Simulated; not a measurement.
# WRb2Br6, PBE: a self-consistent calculation at fixed positions

Program: an electronic-structure code (development build), plane waves with its own PAW datasets. The cell is a known structure type with other elements put in, then strained and with its atoms displaced. It was generated, and needn't be a real material.

## Input

Lengths are in Å, energies in eV and positions fractional. Keys for the starting density, mixing and convergence are left out.

```yaml
crystal:
  lattice:
    - [-0.162778, 5.227117, 5.297114]
    - [5.112474, 0.103634, 5.030702]
    - [5.154636, 5.002866, 0.061473]
  atoms:
    - { symbol: W, position: [0.997547, 0.967447, 0.997976] }
    - { symbol: Rb, position: [0.247777, 0.253641, 0.222771] }
    - { symbol: Rb, position: [0.74518, 0.738162, 0.743827] }
    - { symbol: Br, position: [0.262453, 0.73233, 0.772002] }
    - { symbol: Br, position: [0.777834, 0.198609, 0.79948] }
    - { symbol: Br, position: [0.767518, 0.228322, 0.240714] }
    - { symbol: Br, position: [0.20496, 0.75138, 0.256838] }
    - { symbol: Br, position: [0.773539, 0.781867, 0.226533] }
    - { symbol: Br, position: [0.225464, 0.281734, 0.743526] }
kpoints:
  mp_grid: { grid: [3, 3, 3], shift: [0.0, 0.5, 0.5] }
magnetization:
  spin_polarized: false
scf:
  occupations: { method: methfessel_paxton, width: 0.0786 }
  lower_state_search: "off"
hamiltonian:
  pseudopotentials: { kind: paw }
  xc: pbe
basis:
  ecutwfc: 420
```

## Result

- Free energy: -33624.0515 eV per cell, -3736.0057 eV per atom (its zero depends on the PAW datasets)
- Energy extrapolated to zero smearing: -33624.0504 eV per cell
- Valence electrons: 74
- k-points at the start of the run: 14
- Spin: not polarised

Electrons near each atom are the smooth valence density's integral over a sphere (radii in Å: W 1.40, Rb 1.40, Br 1.40). The spheres may overlap, only waves up to 11 Å⁻¹ are summed, and the values aren't ionic charges.

| Atom | Electrons |
|---|---|
| W 1 | 13.18 |
| Rb 2 | 7.46 |
| Rb 3 | 7.45 |
| Br 4 | 6.20 |
| Br 5 | 6.54 |
| Br 6 | 6.14 |
| Br 7 | 6.26 |
| Br 8 | 6.55 |
| Br 9 | 6.10 |

Long-wave Fourier components of the smooth valence density, as its integral over the cell times exp(-iG·r), in electrons:

| h k l | d, Å | Re | Im |
|---|---|---|---|
| 1 0 0 | 6.183 | 16.1 | 0.18 |
| 1 1 1 | 5.931 | 15.5 | 2.32 |
| 0 0 1 | 5.828 | 15.5 | -0.02 |
| 0 1 0 | 5.768 | 12.4 | 2.46 |
| 0 1 1 | 5.211 | 8.08 | -1.54 |
| 1 1 0 | 5.122 | 7.95 | 6.24 |
| 1 0 1 | 5.054 | 8.83 | -0.57 |
| 1 0 -1 | 3.725 | 11.4 | 2.07 |
| 2 1 1 | 3.718 | 12.0 | 3.36 |
| 1 -1 0 | 3.668 | 11.8 | 2.24 |
| 1 1 2 | 3.590 | 11.2 | 6.05 |
| 1 2 1 | 3.585 | 10.5 | 8.36 |
| 0 1 -1 | 3.489 | 11.6 | 1.88 |
| 1 -1 -1 | 3.202 | 10.1 | -1.15 |

This state isn't known to be the ground state.
